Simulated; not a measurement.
# C3N2In6, r2SCAN: a self-consistent calculation at fixed positions

Program: an electronic-structure code (development build), plane waves with its own PAW datasets. The cell is a known structure type with other elements put in, then strained and with its atoms displaced. It was generated, and needn't be a real material.

## Input

Lengths are in Å, energies in eV and positions fractional. Keys for the starting density, mixing and convergence are left out.

```yaml
crystal:
  lattice:
    - [2.015557, 3.330229, 0.002914]
    - [-1.934814, 3.283612, -0.033711]
    - [0.123548, -2.277656, 15.480596]
  atoms:
    - { symbol: C, position: [0.858398, 0.859525, 0.584829] }
    - { symbol: "N", position: [0.258437, 0.305301, 0.78134] }
    - { symbol: In, position: [0.921021, 0.934233, 0.738185] }
    - { symbol: "N", position: [0.740696, 0.743537, 0.223736] }
    - { symbol: In, position: [0.3082, 0.309553, 0.931376] }
    - { symbol: In, position: [0.803928, 0.817463, 0.422254] }
    - { symbol: In, position: [0.063516, 0.106717, 0.248979] }
    - { symbol: C, position: [0.977464, 0.977142, 0.001848] }
    - { symbol: In, position: [0.199242, 0.18615, 0.57456] }
    - { symbol: C, position: [0.143338, 0.128986, 0.400279] }
    - { symbol: In, position: [0.707261, 0.686426, 0.070565] }
kpoints:
  mp_grid: { grid: [5, 5, 2], shift: [0.0, 0.5, 0.0] }
magnetization:
  spin_polarized: false
scf:
  occupations: { method: fermi_dirac }
  lower_state_search: "off"
hamiltonian:
  pseudopotentials: { kind: paw }
  xc: r2scan
basis:
  ecutwfc: 500
```

## Result

- Free energy: -35187.5886 eV per cell, -3198.8717 eV per atom (its zero depends on the PAW datasets)
- Energy extrapolated to zero smearing: -35187.5599 eV per cell
- Valence electrons: 100
- k-points at the start of the run: 26
- Spin: not polarised

Electrons near each atom are the smooth valence density's integral over a sphere (radii in Å: C 1.06, N 1.02, In 1.40). The spheres may overlap, only waves up to 11 Å⁻¹ are summed, and the values aren't ionic charges.

| Atom | Electrons |
|---|---|
| C 1 | 3.64 |
| N 2 | 4.63 |
| In 3 | 11.37 |
| N 4 | 4.68 |
| In 5 | 11.38 |
| In 6 | 11.55 |
| In 7 | 11.44 |
| C 8 | 3.50 |
| In 9 | 11.56 |
| C 10 | 3.60 |
| In 11 | 11.42 |

Long-wave Fourier components of the smooth valence density, as its integral over the cell times exp(-iG·r), in electrons:

| h k l | d, Å | Re | Im |
|---|---|---|---|
| 0 0 1 | 15.468 | -1.33 | -0.79 |
| 0 0 2 | 7.734 | 3.04 | -1.28 |
| 0 0 3 | 5.156 | 4.61 | 0.32 |
| 0 0 4 | 3.867 | 13.3 | 1.37 |
| 1 0 0 | 3.421 | 21.0 | 1.32 |
| 1 0 -1 | 3.385 | -22.0 | 1.08 |
| 0 1 0 | 3.341 | 19.2 | -1.19 |
| 0 1 -1 | 3.330 | -22.5 | 0.17 |
| 1 1 -1 | 3.300 | 18.8 | -0.91 |
| 1 0 1 | 3.297 | 1.63 | -0.72 |
| 1 1 0 | 3.269 | -20.8 | 1.78 |
| 0 1 1 | 3.205 | -2.48 | -0.44 |
| 1 0 -2 | 3.203 | -16.4 | 1.16 |
| 1 1 -2 | 3.188 | -2.70 | 1.71 |

This state isn't known to be the ground state.
